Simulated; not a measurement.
# Si8Sr4, LDA: a self-consistent calculation at fixed positions

Program: an electronic-structure code (development build), plane waves with its own PAW datasets. The cell is strained, with displaced atoms. It was generated, and needn't be a real material.

## Input

Lengths are in Å, energies in eV and positions fractional. Keys for the starting density, mixing and convergence are left out.

```yaml
crystal:
  lattice:
    - [6.475437, -0.006837, 0.003891]
    - [-0.006837, 6.466613, -0.003838]
    - [0.003891, -0.003838, 6.461604]
  atoms:
    - { symbol: Si, position: [0.050485, 0.01333, 0.111706] }
    - { symbol: Si, position: [0.141227, 0.807998, 0.355953] }
    - { symbol: Si, position: [0.422204, 0.870053, 0.6234] }
    - { symbol: Si, position: [0.336548, 0.170944, 0.871038] }
    - { symbol: Si, position: [0.579896, 0.405689, 0.976831] }
    - { symbol: Si, position: [0.69391, 0.654186, 0.656589] }
    - { symbol: Si, position: [0.904439, 0.611383, 0.421504] }
    - { symbol: Si, position: [0.885935, 0.312821, 0.136993] }
    - { symbol: Sr, position: [0.393926, 0.401399, 0.380335] }
    - { symbol: Sr, position: [0.863406, 0.070276, 0.622086] }
    - { symbol: Sr, position: [0.136508, 0.590139, 0.868395] }
    - { symbol: Sr, position: [0.585808, 0.922236, 0.12166] }
kpoints:
  mp_grid: { grid: [3, 3, 3], shift: [0.0, 0.0, 0.5] }
magnetization:
  spin_polarized: false
scf:
  occupations: { method: cold, width: 0.0317 }
  lower_state_search: "off"
hamiltonian:
  pseudopotentials: { kind: paw }
  xc: lda
basis:
  ecutwfc: 420
```

## Result

- Free energy: -18647.9211 eV per cell, -1553.9934 eV per atom (its zero depends on the PAW datasets)
- Energy extrapolated to zero smearing: -18647.9209 eV per cell
- Valence electrons: 72
- k-points at the start of the run: 14
- Spin: not polarised

Electrons near each atom are the smooth valence density's integral over a sphere (radii in Å: Si 1.40, Sr 1.40). The spheres may overlap, only waves up to 11 Å⁻¹ are summed, and the values aren't ionic charges.

| Atom | Electrons |
|---|---|
| Si 1 | 3.62 |
| Si 2 | 3.87 |
| Si 3 | 3.42 |
| Si 4 | 3.40 |
| Si 5 | 3.46 |
| Si 6 | 3.71 |
| Si 7 | 3.85 |
| Si 8 | 3.51 |
| Sr 9 | 8.10 |
| Sr 10 | 8.10 |
| Sr 11 | 8.15 |
| Sr 12 | 8.14 |

Long-wave Fourier components of the smooth valence density, as its integral over the cell times exp(-iG·r), in electrons:

| h k l | d, Å | Re | Im |
|---|---|---|---|
| 1 0 0 | 6.475 | -1.06 | -0.14 |
| 0 1 0 | 6.467 | 0.94 | 2.18 |
| 0 0 1 | 6.462 | 0.62 | -0.34 |
| 1 -1 0 | 4.580 | -0.73 | 6.84 |
| 1 0 1 | 4.577 | -1.29 | 3.87 |
| 0 1 -1 | 4.574 | 2.35 | 0.73 |
| 1 0 -1 | 4.571 | -1.15 | -7.72 |
| 1 1 0 | 4.571 | 1.11 | 10.3 |
| 0 1 1 | 4.568 | -0.87 | -0.11 |
| 1 -1 1 | 3.740 | -10.2 | -2.35 |
| 1 -1 -1 | 3.734 | -6.43 | 3.13 |
| 1 1 1 | 3.732 | -6.83 | 0.03 |
| 1 1 -1 | 3.732 | -5.38 | -3.04 |
| 2 0 0 | 3.238 | 3.53 | 1.23 |

This state isn't known to be the ground state.
